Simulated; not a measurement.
# AuCrS2, HSE06: a self-consistent calculation at fixed positions

Program: an electronic-structure code (development build), plane waves with its own PAW datasets. The cell is strained, with displaced atoms. It was generated, and needn't be a real material.

## Input

Lengths are in Å, energies in eV and positions fractional. Keys for the starting density, mixing and convergence are left out.

```yaml
crystal:
  lattice:
    - [1.730391, 3.049837, -0.028462]
    - [-1.742158, 3.056631, 0.013477]
    - [-1.824398, 1.003363, 7.15037]
  atoms:
    - { symbol: Au, position: [0.902759, 0.300504, 0.489091], spin: 0.0 }
    - { symbol: Cr, position: [0.402025, 0.393403, 0.01258], spin: 3.0 }
    - { symbol: S, position: [0.932643, 0.057358, 0.838641], spin: 0.0 }
    - { symbol: S, position: [0.582726, 0.621526, 0.180107], spin: 0.0 }
kpoints:
  mp_grid: { grid: [6, 6, 3], shift: [0, 0, 0] }
magnetization:
  spin_polarized: true
scf:
  occupations: { method: fermi_dirac, width: 0.056 }
hamiltonian:
  pseudopotentials: { kind: paw }
  xc: hse06
basis:
  ecutwfc: 420
```

## Result

- Free energy: -18333.8358 eV per cell, -4583.4590 eV per atom (its zero depends on the PAW datasets)
- Energy extrapolated to zero smearing: -18333.8351 eV per cell
- Valence electrons: 45
- k-points at the start of the run: 56
- Spin: collinear
- Total spin moment of the cell: about 3.0 μB

Electrons near each atom are the smooth valence density's integral over a sphere (radii in Å: Au 1.40, Cr 1.40, S 1.32). The spheres may overlap, only waves up to 11 Å⁻¹ are summed, and the values aren't ionic charges. The spin moments are the program's own, from other spheres that don't overlap.

| Atom | Electrons | Spin moment, μB |
|---|---|---|
| Au 1 | 17.80 | 0.01 |
| Cr 2 | 14.19 | 2.26 |
| S 3 | 5.61 | -0.03 |
| S 4 | 5.96 | -0.03 |

Long-wave Fourier components of the smooth valence density, as its integral over the cell times exp(-iG·r), in electrons:

| h k l | d, Å | Re | Im |
|---|---|---|---|
| 0 0 1 | 7.130 | 0.47 | -2.47 |
| 0 0 2 | 3.565 | 19.9 | 0.68 |
| 1 1 0 | 3.025 | 9.55 | -4.65 |
| 0 1 1 | 3.001 | -2.00 | 10.3 |
| 1 0 0 | 2.974 | 2.00 | 3.68 |
| 1 1 1 | 2.932 | -1.40 | 19.7 |
| 1 0 -1 | 2.918 | -16.8 | -14.6 |
| 0 1 0 | 2.895 | -10.2 | -15.5 |
| 1 1 -1 | 2.657 | 2.80 | 16.6 |
| 0 1 2 | 2.653 | -7.52 | -12.1 |
| 1 0 1 | 2.599 | -14.8 | -6.80 |
| 1 0 -2 | 2.491 | 2.99 | -4.83 |
| 1 1 2 | 2.479 | 5.15 | 0.69 |
| 0 1 -1 | 2.448 | -3.52 | 1.13 |

This state isn't known to be the ground state. A hybrid can settle in a wrong state on a partly filled d or f shell, so these values are doubtful.
